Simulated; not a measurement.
# Rb2MnF6V, r2SCAN: a self-consistent calculation at fixed positions

Program: an electronic-structure code (development build), plane waves with its own PAW datasets. The cell is a known structure type with other elements put in, at an estimated volume. It was generated, and needn't be a real material.

## Input

Lengths are in Å, energies in eV and positions fractional. Keys for the starting density, mixing and convergence are left out.

```yaml
crystal:
  lattice:
    - [0.0, 4.29909875, 4.29909875]
    - [4.29909875, 0.0, 4.29909875]
    - [4.29909875, 4.29909875, 0.0]
  atoms:
    - { symbol: Rb, position: [0.25, 0.25, 0.25] }
    - { symbol: Rb, position: [0.75, 0.75, 0.75] }
    - { symbol: Mn, position: [0.5, 0.5, 0.5] }
    - { symbol: F, position: [0.78, 0.22, 0.22] }
    - { symbol: F, position: [0.22, 0.78, 0.22] }
    - { symbol: F, position: [0.22, 0.78, 0.78] }
    - { symbol: F, position: [0.78, 0.22, 0.78] }
    - { symbol: F, position: [0.22, 0.22, 0.78] }
    - { symbol: F, position: [0.78, 0.78, 0.22] }
    - { symbol: V, position: [0.0, 0.0, 0.0] }
kpoints:
  mp_grid: { grid: [4, 4, 4], shift: [0.0, 0.0, 0.0] }
magnetization:
  spin_polarized: false
scf:
  occupations: { method: fermi_dirac }
  lower_state_search: "off"
hamiltonian:
  pseudopotentials: { kind: paw }
  xc: r2scan
basis:
  ecutwfc: 500
```

## Result

- Free energy: -18241.4539 eV per cell, -1824.1454 eV per atom (its zero depends on the PAW datasets)
- Energy extrapolated to zero smearing: -18241.2637 eV per cell
- Valence electrons: 88
- k-points at the start of the run: 8
- Spin: not polarised

Electrons near each atom are the smooth valence density's integral over a sphere (radii in Å: Rb 1.40, Mn 1.40, F 0.96, V 1.40). The spheres may overlap, only waves up to 11 Å⁻¹ are summed, and the values aren't ionic charges.

| Atom | Electrons |
|---|---|
| Rb 1 | 7.47 |
| Rb 2 | 7.47 |
| Mn 3 | 13.81 |
| F 4 | 6.76 |
| F 5 | 6.76 |
| F 6 | 6.76 |
| F 7 | 6.76 |
| F 8 | 6.76 |
| F 9 | 6.76 |
| V 10 | 13.48 |

Long-wave Fourier components of the smooth valence density, as its integral over the cell times exp(-iG·r), in electrons:

| h k l | d, Å | Re | Im |
|---|---|---|---|
| 0 0 1 | 4.964 | 5.07 | 0.00 |
| 0 1 0 | 4.964 | 5.07 | 0.00 |
| 1 0 0 | 4.964 | 5.07 | 0.00 |
| 1 1 1 | 4.964 | 5.07 | 0.00 |
| 0 1 1 | 4.299 | 23.9 | 0.00 |
| 1 0 1 | 4.299 | 23.9 | 0.00 |
| 1 1 0 | 4.299 | 23.9 | 0.00 |
| 0 1 -1 | 3.040 | 17.8 | 0.00 |
| 1 0 -1 | 3.040 | 17.8 | 0.00 |
| 1 1 2 | 3.040 | 17.8 | 0.00 |
| 1 2 1 | 3.040 | 17.8 | 0.00 |
| 1 -1 0 | 3.040 | 17.8 | 0.00 |
| 2 1 1 | 3.040 | 17.8 | 0.00 |
| 0 1 2 | 2.592 | -3.78 | 0.00 |

This state isn't known to be the ground state.
